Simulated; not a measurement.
# Os4Lu2Si4, r2SCAN: a self-consistent calculation at fixed positions

Program: an electronic-structure code (development build), plane waves with its own PAW datasets. The cell is a slab in vacuum. It was generated, and needn't be a real material.

## Input

Lengths are in Å, energies in eV and positions fractional. Keys for the starting density, mixing and convergence are left out.

```yaml
crystal:
  lattice:
    - [4.083688, 0.0, 0.0]
    - [2.025306, 5.14737, 0.0]
    - [0.0, 0.0, 23.59662458]
  atoms:
    - { symbol: Os, position: [0.098692, 0.807907, 0.48014966] }
    - { symbol: Os, position: [0.952158, 0.076947, 0.63977899] }
    - { symbol: Os, position: [0.646643, 0.638419, 0.40009269] }
    - { symbol: Os, position: [0.53501, 0.935052, 0.55967335] }
    - { symbol: Lu, position: [0.007727, 0.002382, 0.36022101] }
    - { symbol: Lu, position: [0.758812, 0.361249, 0.51517856] }
    - { symbol: Si, position: [0.292111, 0.363589, 0.41397826] }
    - { symbol: Si, position: [0.166308, 0.718059, 0.58100187] }
    - { symbol: Si, position: [0.48851, 0.963324, 0.45606552] }
    - { symbol: Si, position: [0.357024, 0.292478, 0.61848156] }
kpoints:
  mp_grid: { grid: [5, 4, 1], shift: [0.0, 0.0, 0.0] }
magnetization:
  spin_polarized: false
scf:
  occupations: { method: fermi_dirac }
  lower_state_search: "off"
hamiltonian:
  pseudopotentials: { kind: paw }
  xc: r2scan
efield:
  axis: 3
  dipole_correction: true
  amplitude: 0.145
basis:
  ecutwfc: 500
```

## Result

- Free energy: -77632.5639 eV per cell, -7763.2564 eV per atom (its zero depends on the PAW datasets)
- Energy extrapolated to zero smearing: -77632.4531 eV per cell
- Valence electrons: 130
- k-points at the start of the run: 11
- Spin: not polarised

Electrons near each atom are the smooth valence density's integral over a sphere (radii in Å: Os 1.40, Lu 1.40, Si 1.40). The spheres may overlap, only waves up to 11 Å⁻¹ are summed, and the values aren't ionic charges.

| Atom | Electrons |
|---|---|
| Os 1 | 15.31 |
| Os 2 | 14.91 |
| Os 3 | 15.14 |
| Os 4 | 15.23 |
| Lu 5 | 22.81 |
| Lu 6 | 22.84 |
| Si 7 | 3.62 |
| Si 8 | 4.19 |
| Si 9 | 4.95 |
| Si 10 | 3.95 |

Long-wave Fourier components of the smooth valence density, as its integral over the cell times exp(-iG·r), in electrons:

| h k l | d, Å | Re | Im |
|---|---|---|---|
| 0 0 1 | 23.597 | -107 | -8.53 |
| 0 0 2 | 11.798 | 54.6 | 10.5 |
| 0 0 3 | 7.865 | -4.87 | -3.63 |
| 0 0 4 | 5.899 | -15.5 | -8.39 |
| 0 1 0 | 5.147 | 26.9 | 3.46 |
| 0 1 1 | 5.029 | -5.13 | -4.49 |
| 0 1 -1 | 5.029 | -27.3 | -3.35 |
| 0 0 5 | 4.719 | 4.21 | 18.8 |
| 0 1 2 | 4.718 | -23.7 | 2.52 |
| 0 1 -2 | 4.718 | 8.69 | 5.67 |
| 0 1 3 | 4.307 | 40.1 | 4.67 |
| 0 1 -3 | 4.307 | 12.4 | -8.05 |
| 0 0 6 | 3.933 | 20.2 | -21.9 |
| 0 1 4 | 3.878 | -34.2 | -14.5 |

This state isn't known to be the ground state.
